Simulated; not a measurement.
# Ir5Ce, PBE: a self-consistent calculation at fixed positions

Program: an electronic-structure code (development build), plane waves with its own PAW datasets. The cell is strained, with displaced atoms. It was generated, and needn't be a real material.

## Input

Lengths are in Å, energies in eV and positions fractional. Keys for the starting density, mixing and convergence are left out.

```yaml
crystal:
  lattice:
    - [5.328531, -0.034882, -0.108899]
    - [-2.694475, 4.603909, 0.112414]
    - [-0.08923, 0.054843, 4.202076]
  atoms:
    - { symbol: Ir, position: [0.334221, 0.668128, 0.985883] }
    - { symbol: Ir, position: [0.687266, 0.354598, 0.987861] }
    - { symbol: Ce, position: [0.002788, 0.007906, 0.987448] }
    - { symbol: Ir, position: [0.50906, 0.991417, 0.486901] }
    - { symbol: Ir, position: [0.504367, 0.484219, 0.499488] }
    - { symbol: Ir, position: [0.011548, 0.500156, 0.50645] }
kpoints:
  mp_grid: { grid: [4, 4, 4], shift: [0.0, 0.5, 0.5] }
magnetization:
  spin_polarized: false
scf:
  occupations: { method: fermi_dirac, width: 0.0111 }
  lower_state_search: "off"
hamiltonian:
  pseudopotentials: { kind: paw }
  xc: pbe
basis:
  ecutwfc: 420
```

## Result

- Free energy: -66253.6698 eV per cell, -11042.2783 eV per atom (its zero depends on the PAW datasets)
- Energy extrapolated to zero smearing: -66253.6685 eV per cell
- Valence electrons: 97
- k-points at the start of the run: 32
- Spin: not polarised

Electrons near each atom are the smooth valence density's integral over a sphere (radii in Å: Ir 1.40, Ce 1.40). The spheres may overlap, only waves up to 11 Å⁻¹ are summed, and the values aren't ionic charges.

| Atom | Electrons |
|---|---|
| Ir 1 | 16.29 |
| Ir 2 | 16.29 |
| Ce 3 | 9.35 |
| Ir 4 | 16.24 |
| Ir 5 | 16.26 |
| Ir 6 | 16.33 |

Long-wave Fourier components of the smooth valence density, as its integral over the cell times exp(-iG·r), in electrons:

| h k l | d, Å | Re | Im |
|---|---|---|---|
| 1 -1 0 | 4.630 | -19.0 | 0.96 |
| 0 1 0 | 4.585 | -20.3 | 0.08 |
| 1 0 0 | 4.580 | -17.5 | 0.83 |
| 0 0 1 | 4.198 | -5.60 | 2.10 |
| 1 -1 -1 | 3.188 | 5.04 | -0.39 |
| 0 1 1 | 3.136 | 3.68 | -0.77 |
| 1 0 -1 | 3.131 | 5.85 | -0.49 |
| 1 0 1 | 3.060 | 5.93 | 1.32 |
| 0 1 -1 | 3.058 | 3.71 | 2.77 |
| 1 -1 1 | 3.037 | 4.50 | -0.54 |
| 1 -2 0 | 2.665 | 12.3 | 4.42 |
| 2 -1 0 | 2.662 | 12.1 | 0.13 |
| 1 1 0 | 2.637 | 11.6 | -1.34 |
| 2 -2 0 | 2.315 | 16.3 | -4.34 |

This state isn't known to be the ground state.
